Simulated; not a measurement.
# Cd4Cu2PrEr, LDA: a self-consistent calculation at fixed positions

Program: an electronic-structure code (development build), plane waves with its own PAW datasets. The cell is a crystal's, with a point defect. It was generated, and needn't be a real material.

## Input

Lengths are in Å, energies in eV and positions fractional. Keys for the starting density, mixing and convergence are left out.

```yaml
crystal:
  lattice:
    - [3.611001, 5.428641, -0.011805]
    - [3.612371, -5.429553, 0.013092]
    - [-0.000811, 0.010443, -4.587853]
  atoms:
    - { symbol: Cd, position: [0.606534, 0.823181, 0.758994] }
    - { symbol: Cd, position: [0.387481, 0.211122, 0.19747] }
    - { symbol: Cd, position: [0.808158, 0.5906, 0.248625] }
    - { symbol: Cd, position: [0.198648, 0.390159, 0.751875] }
    - { symbol: Cu, position: [0.657486, 0.311949, 0.764906] }
    - { symbol: Cu, position: [0.328617, 0.651461, 0.273057] }
    - { symbol: Pr, position: [0.153961, 0.887587, 0.771131] }
    - { symbol: Er, position: [0.839357, 0.126371, 0.24865] }
kpoints:
  mp_grid: { grid: [3, 3, 4], shift: [0.0, 0.0, 0.0] }
magnetization:
  spin_polarized: false
scf:
  occupations: { method: cold, width: 0.0112 }
  lower_state_search: "off"
hamiltonian:
  pseudopotentials: { kind: paw }
  xc: lda
basis:
  ecutwfc: 420
```

## Result

- Free energy: -64195.7612 eV per cell, -8024.4701 eV per atom (its zero depends on the PAW datasets)
- Energy extrapolated to zero smearing: -64195.7607 eV per cell
- Valence electrons: 153
- k-points at the start of the run: 19
- Spin: not polarised

Electrons near each atom are the smooth valence density's integral over a sphere (radii in Å: Cd 1.40, Cu 1.40, Pr 1.40, Er 1.40). The spheres may overlap, only waves up to 11 Å⁻¹ are summed, and the values aren't ionic charges.

| Atom | Electrons |
|---|---|
| Cd 1 | 18.81 |
| Cd 2 | 18.93 |
| Cd 3 | 18.78 |
| Cd 4 | 18.81 |
| Cu 5 | 18.37 |
| Cu 6 | 18.32 |
| Pr 7 | 10.42 |
| Er 8 | 20.01 |

Long-wave Fourier components of the smooth valence density, as its integral over the cell times exp(-iG·r), in electrons:

| h k l | d, Å | Re | Im |
|---|---|---|---|
| 0 1 0 | 6.015 | -12.1 | -12.2 |
| 1 0 0 | 6.013 | -17.5 | 6.44 |
| 1 -1 0 | 5.429 | -1.63 | 10.6 |
| 0 0 1 | 4.588 | 7.14 | -8.34 |
| 0 1 -1 | 3.653 | 1.42 | -8.10 |
| 1 0 1 | 3.651 | -0.95 | -7.61 |
| 1 0 -1 | 3.644 | -5.85 | 7.37 |
| 0 1 1 | 3.643 | 4.44 | -5.41 |
| 1 1 0 | 3.612 | 2.88 | 7.91 |
| 1 -1 1 | 3.512 | -4.14 | -7.24 |
| 1 -1 -1 | 3.496 | 9.03 | -7.63 |
| 1 -2 0 | 3.236 | 17.5 | 7.79 |
| 2 -1 0 | 3.236 | 14.5 | -5.27 |
| 0 2 0 | 3.007 | -26.4 | -7.26 |

This state isn't known to be the ground state.
